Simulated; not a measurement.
# Cu8Sc2S6, a composed functional: a self-consistent calculation at fixed positions

Program: an electronic-structure code (development build), plane waves with its own PAW datasets. The cell is a known structure type with other elements put in, then strained and with its atoms displaced. It was generated, and needn't be a real material.

## Input

Lengths are in Å, energies in eV and positions fractional. Keys for the starting density, mixing and convergence are left out.

```yaml
crystal:
  lattice:
    - [3.852099, 0.046454, -0.056543]
    - [1.846705, -6.686464, -0.044958]
    - [0.144525, -0.024971, -10.069797]
  atoms:
    - { symbol: Cu, position: [0.093534, 0.790857, 0.464693] }
    - { symbol: Cu, position: [0.871951, 0.190504, 0.958632] }
    - { symbol: Cu, position: [0.884894, 0.228657, 0.521405] }
    - { symbol: Cu, position: [0.042643, 0.802787, 0.048056] }
    - { symbol: Sc, position: [0.215298, 0.530348, 0.746] }
    - { symbol: Sc, position: [0.807301, 0.501143, 0.272124] }
    - { symbol: S, position: [0.06945, 0.881341, 0.249005] }
    - { symbol: S, position: [0.907352, 0.145597, 0.756227] }
    - { symbol: S, position: [0.678795, 0.689867, 0.553047] }
    - { symbol: S, position: [0.352112, 0.296813, 0.062514] }
    - { symbol: S, position: [0.359, 0.289409, 0.445454] }
    - { symbol: S, position: [0.705196, 0.700466, 0.913848] }
    - { symbol: Cu, position: [0.491641, 0.000666, 0.616862] }
    - { symbol: Cu, position: [0.535447, 0.987214, 0.130754] }
    - { symbol: Cu, position: [0.460717, 0.98648, 0.372103] }
    - { symbol: Cu, position: [0.490461, 0.022356, 0.902748] }
kpoints:
  mp_grid: { grid: [5, 3, 2], shift: [0.0, 0.0, 0.0] }
magnetization:
  spin_polarized: false
scf:
  occupations: { method: cold, width: 0.0294 }
  lower_state_search: "off"
hamiltonian:
  pseudopotentials: { kind: paw }
  xc: { exchange: { slater: 0.51, pbe: 0.49 }, correlation: pbe }
basis:
  ecutwfc: 420
```

## Result

- Free energy: -62055.3297 eV per cell, -3878.4581 eV per atom (its zero depends on the PAW datasets)
- Energy extrapolated to zero smearing: -62055.3291 eV per cell
- Valence electrons: 210
- k-points at the start of the run: 16
- Spin: not polarised

Electrons near each atom are the smooth valence density's integral over a sphere (radii in Å: Cu 1.40, Sc 1.40, S 1.32). The spheres may overlap, only waves up to 11 Å⁻¹ are summed, and the values aren't ionic charges.

| Atom | Electrons |
|---|---|
| Cu 1 | 19.04 |
| Cu 2 | 19.23 |
| Cu 3 | 19.07 |
| Cu 4 | 19.03 |
| Sc 5 | 9.24 |
| Sc 6 | 9.21 |
| S 7 | 5.65 |
| S 8 | 5.51 |
| S 9 | 5.57 |
| S 10 | 5.46 |
| S 11 | 5.68 |
| S 12 | 5.46 |
| Cu 13 | 18.69 |
| Cu 14 | 19.15 |
| Cu 15 | 19.02 |
| Cu 16 | 19.07 |

Long-wave Fourier components of the smooth valence density, as its integral over the cell times exp(-iG·r), in electrons:

| h k l | d, Å | Re | Im |
|---|---|---|---|
| 0 0 1 | 10.066 | -1.64 | -5.39 |
| 0 1 0 | 6.708 | 72.3 | 1.25 |
| 0 1 1 | 5.596 | 24.6 | -6.87 |
| 0 1 -1 | 5.568 | -9.08 | 3.62 |
| 0 0 2 | 5.033 | 53.1 | 3.79 |
| 0 1 2 | 4.037 | 33.6 | -6.27 |
| 0 1 -2 | 4.015 | 21.1 | -3.29 |
| 1 0 0 | 3.724 | -7.60 | 8.00 |
| 1 1 0 | 3.677 | -20.5 | 6.29 |
| 1 0 1 | 3.524 | -1.03 | 8.25 |
| 1 1 1 | 3.487 | -2.84 | 18.7 |
| 1 0 -1 | 3.463 | 0.86 | 10.0 |
| 1 1 -1 | 3.422 | -0.94 | 10.1 |
| 0 0 3 | 3.356 | -0.63 | 2.20 |

This state isn't known to be the ground state.
